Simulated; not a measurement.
# GdBi2O4I, PBE: a self-consistent calculation at fixed positions

Program: an electronic-structure code (development build), plane waves with its own PAW datasets. The cell is strained, with displaced atoms. It was generated, and needn't be a real material.

## Input

Lengths are in Å, energies in eV and positions fractional. Keys for the starting density, mixing and convergence are left out.

```yaml
crystal:
  lattice:
    - [3.962392, 0.037769, 0.003483]
    - [0.037769, 4.024739, 0.001013]
    - [0.008498, 0.002472, 9.72439]
  atoms:
    - { symbol: Gd, position: [0.997273, 0.995001, 0.021637] }
    - { symbol: Bi, position: [0.510418, 0.479031, 0.744899] }
    - { symbol: Bi, position: [0.502154, 0.475198, 0.254762] }
    - { symbol: O, position: [0.5157, 0.998272, 0.846741] }
    - { symbol: O, position: [0.023138, 0.492272, 0.855431] }
    - { symbol: O, position: [0.510767, 0.995813, 0.141863] }
    - { symbol: O, position: [0.0039, 0.539749, 0.145602] }
    - { symbol: I, position: [0.970608, 0.009471, 0.500067] }
kpoints:
  mp_grid: { grid: [5, 5, 2], shift: [0.5, 0.0, 0.5] }
magnetization:
  spin_polarized: false
scf:
  occupations: { method: fermi_dirac }
  lower_state_search: "off"
hamiltonian:
  pseudopotentials: { kind: paw }
  xc: pbe
basis:
  ecutwfc: 420
```

## Result

- Free energy: -43904.8642 eV per cell, -5488.1080 eV per atom (its zero depends on the PAW datasets)
- Energy extrapolated to zero smearing: -43904.4967 eV per cell
- Valence electrons: 89
- k-points at the start of the run: 25
- Spin: not polarised

Electrons near each atom are the smooth valence density's integral over a sphere (radii in Å: Gd 1.40, Bi 1.40, O 0.95, I 1.40). The spheres may overlap, only waves up to 11 Å⁻¹ are summed, and the values aren't ionic charges.

| Atom | Electrons |
|---|---|
| Gd 1 | 15.87 |
| Bi 2 | 12.72 |
| Bi 3 | 12.67 |
| O 4 | 5.63 |
| O 5 | 5.62 |
| O 6 | 5.69 |
| O 7 | 5.70 |
| I 8 | 15.11 |

Long-wave Fourier components of the smooth valence density, as its integral over the cell times exp(-iG·r), in electrons:

| h k l | d, Å | Re | Im |
|---|---|---|---|
| 0 0 1 | 9.724 | 14.0 | -1.96 |
| 0 0 2 | 4.862 | -0.86 | -3.96 |
| 0 1 0 | 4.024 | 5.78 | -1.97 |
| 1 0 0 | 3.962 | 5.20 | 3.26 |
| 0 1 1 | 3.719 | 2.05 | 0.31 |
| 0 1 -1 | 3.718 | -0.10 | 3.49 |
| 1 0 1 | 3.671 | 1.18 | -3.95 |
| 1 0 -1 | 3.667 | 1.43 | -0.12 |
| 0 0 3 | 3.241 | -16.4 | -5.32 |
| 0 1 2 | 3.101 | 38.0 | -1.47 |
| 0 1 -2 | 3.099 | 35.0 | 4.85 |
| 1 0 2 | 3.074 | 37.3 | -1.25 |
| 1 0 -2 | 3.069 | 36.2 | 4.03 |
| 1 1 0 | 2.850 | 17.0 | 5.41 |

This state isn't known to be the ground state.
